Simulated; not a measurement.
# AuPdSe8Cu2, PBE: a self-consistent calculation at fixed positions

Program: an electronic-structure code (development build), plane waves with its own PAW datasets. The cell is a crystal's, with a point defect. It was generated, and needn't be a real material.

## Input

Lengths are in Å, energies in eV and positions fractional. Keys for the starting density, mixing and convergence are left out.

```yaml
crystal:
  lattice:
    - [4.603465, 0.061956, -0.013018]
    - [0.106852, 7.308069, 0.033499]
    - [-0.525917, 0.029621, 7.720789]
  atoms:
    - { symbol: Au, position: [0.447737, 0.002766, 0.998559] }
    - { symbol: Pd, position: [0.492958, 0.50228, 0.007192] }
    - { symbol: Se, position: [0.103096, 0.259188, 0.651585] }
    - { symbol: Se, position: [0.919054, 0.742001, 0.364695] }
    - { symbol: Se, position: [0.47593, 0.015322, 0.690631] }
    - { symbol: Se, position: [0.597837, 0.490822, 0.312023] }
    - { symbol: Se, position: [0.547496, 0.04617, 0.306972] }
    - { symbol: Se, position: [0.443071, 0.487668, 0.712082] }
    - { symbol: Cu, position: [0.920876, 0.272871, 0.356649] }
    - { symbol: Cu, position: [0.044873, 0.731264, 0.684366] }
    - { symbol: Se, position: [0.125704, 0.241561, 0.020775] }
    - { symbol: Se, position: [0.8475, 0.750464, 0.959733] }
kpoints:
  mp_grid: { grid: [4, 3, 3], shift: [0.0, 0.0, 0.0] }
magnetization:
  spin_polarized: false
scf:
  occupations: { method: fermi_dirac }
  lower_state_search: "off"
hamiltonian:
  pseudopotentials: { kind: paw }
  xc: pbe
basis:
  ecutwfc: 420
```

## Result

- Free energy: -77124.3202 eV per cell, -6427.0267 eV per atom (its zero depends on the PAW datasets)
- Energy extrapolated to zero smearing: -77124.2370 eV per cell
- Valence electrons: 203
- k-points at the start of the run: 19
- Spin: not polarised

Electrons near each atom are the smooth valence density's integral over a sphere (radii in Å: Au 1.40, Pd 1.40, Se 1.40, Cu 1.40). The spheres may overlap, only waves up to 11 Å⁻¹ are summed, and the values aren't ionic charges.

| Atom | Electrons |
|---|---|
| Au 1 | 18.16 |
| Pd 2 | 17.50 |
| Se 3 | 15.05 |
| Se 4 | 14.85 |
| Se 5 | 15.00 |
| Se 6 | 15.23 |
| Se 7 | 14.98 |
| Se 8 | 15.15 |
| Cu 9 | 18.72 |
| Cu 10 | 18.39 |
| Se 11 | 15.09 |
| Se 12 | 15.01 |

Long-wave Fourier components of the smooth valence density, as its integral over the cell times exp(-iG·r), in electrons:

| h k l | d, Å | Re | Im |
|---|---|---|---|
| 0 0 1 | 7.719 | 6.65 | 5.13 |
| 0 1 0 | 7.306 | -5.35 | -7.56 |
| 0 1 1 | 5.331 | -11.4 | 5.14 |
| 0 1 -1 | 5.281 | 18.3 | 4.17 |
| 1 0 0 | 4.590 | -8.26 | 2.62 |
| 1 0 -1 | 4.075 | -57.9 | -11.0 |
| 1 1 0 | 3.938 | -25.6 | 0.87 |
| 0 0 2 | 3.860 | -7.97 | 8.98 |
| 1 -1 0 | 3.838 | 13.6 | -12.7 |
| 1 0 1 | 3.828 | 9.23 | -7.00 |
| 0 2 0 | 3.653 | -5.85 | -6.79 |
| 1 1 -1 | 3.590 | 6.00 | 1.11 |
| 1 -1 -1 | 3.528 | 19.4 | -6.78 |
| 1 1 1 | 3.431 | -28.1 | -11.0 |

This state isn't known to be the ground state.
